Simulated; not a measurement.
# CuCd2P2O8S, PBE: a self-consistent calculation at fixed positions

Program: an electronic-structure code (development build), plane waves with its own PAW datasets. The cell is a crystal's, with a point defect. It was generated, and needn't be a real material.

## Input

Lengths are in Å, energies in eV and positions fractional. Keys for the starting density, mixing and convergence are left out.

```yaml
crystal:
  lattice:
    - [4.954182, -0.014358, 0.037695]
    - [1.962045, 5.562764, -0.172371]
    - [0.489702, 1.662308, 6.447296]
  atoms:
    - { symbol: Cu, position: [0.998453, 0.997305, 0.003866] }
    - { symbol: Cd, position: [0.309809, 0.277034, 0.30222] }
    - { symbol: Cd, position: [0.711892, 0.726059, 0.689891] }
    - { symbol: P, position: [0.385358, 0.329844, 0.804099] }
    - { symbol: P, position: [0.601642, 0.683599, 0.222902] }
    - { symbol: O, position: [0.79485, 0.400338, 0.341062] }
    - { symbol: O, position: [0.171546, 0.596726, 0.676374] }
    - { symbol: O, position: [0.327725, 0.703101, 0.14178] }
    - { symbol: O, position: [0.65994, 0.299404, 0.847965] }
    - { symbol: O, position: [0.231293, 0.211017, 0.014232] }
    - { symbol: O, position: [0.764715, 0.777055, 0.009472] }
    - { symbol: O, position: [0.392691, 0.133736, 0.646864] }
    - { symbol: O, position: [0.641753, 0.862587, 0.345738] }
    - { symbol: S, position: [0.067779, 0.883266, 0.446824] }
kpoints:
  mp_grid: { grid: [4, 4, 3], shift: [0.5, 0.0, 0.0] }
magnetization:
  spin_polarized: false
scf:
  occupations: { method: fermi_dirac }
  lower_state_search: "off"
hamiltonian:
  pseudopotentials: { kind: paw }
  xc: pbe
basis:
  ecutwfc: 420
```

## Result

- Free energy: -30081.5506 eV per cell, -2148.6822 eV per atom (its zero depends on the PAW datasets)
- Energy extrapolated to zero smearing: -30081.4524 eV per cell
- Valence electrons: 123
- k-points at the start of the run: 24
- Spin: not polarised

Electrons near each atom are the smooth valence density's integral over a sphere (radii in Å: Cu 1.40, Cd 1.40, P 1.39, O 0.95, S 1.32). The spheres may overlap, only waves up to 11 Å⁻¹ are summed, and the values aren't ionic charges.

| Atom | Electrons |
|---|---|
| Cu 1 | 18.57 |
| Cd 2 | 18.60 |
| Cd 3 | 18.68 |
| P 4 | 8.93 |
| P 5 | 9.09 |
| O 6 | 5.69 |
| O 7 | 5.78 |
| O 8 | 5.96 |
| O 9 | 6.07 |
| O 10 | 5.79 |
| O 11 | 5.80 |
| O 12 | 5.69 |
| O 13 | 5.85 |
| S 14 | 5.15 |

Long-wave Fourier components of the smooth valence density, as its integral over the cell times exp(-iG·r), in electrons:

| h k l | d, Å | Re | Im |
|---|---|---|---|
| 0 0 1 | 6.496 | 8.36 | -3.05 |
| 0 1 0 | 5.438 | 9.46 | 3.55 |
| 0 1 1 | 4.703 | -0.08 | -4.24 |
| 1 0 0 | 4.678 | -1.89 | 0.13 |
| 1 1 0 | 4.291 | -17.6 | 4.84 |
| 1 1 1 | 3.910 | 20.8 | -3.38 |
| 1 0 1 | 3.804 | -2.93 | -0.30 |
| 1 0 -1 | 3.788 | 33.6 | -1.62 |
| 0 1 -1 | 3.785 | 29.5 | -0.61 |
| 1 1 -1 | 3.323 | 23.4 | 0.86 |
| 0 0 2 | 3.248 | -8.17 | -0.70 |
| 0 1 2 | 3.101 | 49.2 | 1.27 |
| 1 -1 0 | 3.090 | 41.5 | -5.40 |
| 1 -1 -1 | 2.931 | 8.43 | 5.47 |

This state isn't known to be the ground state.
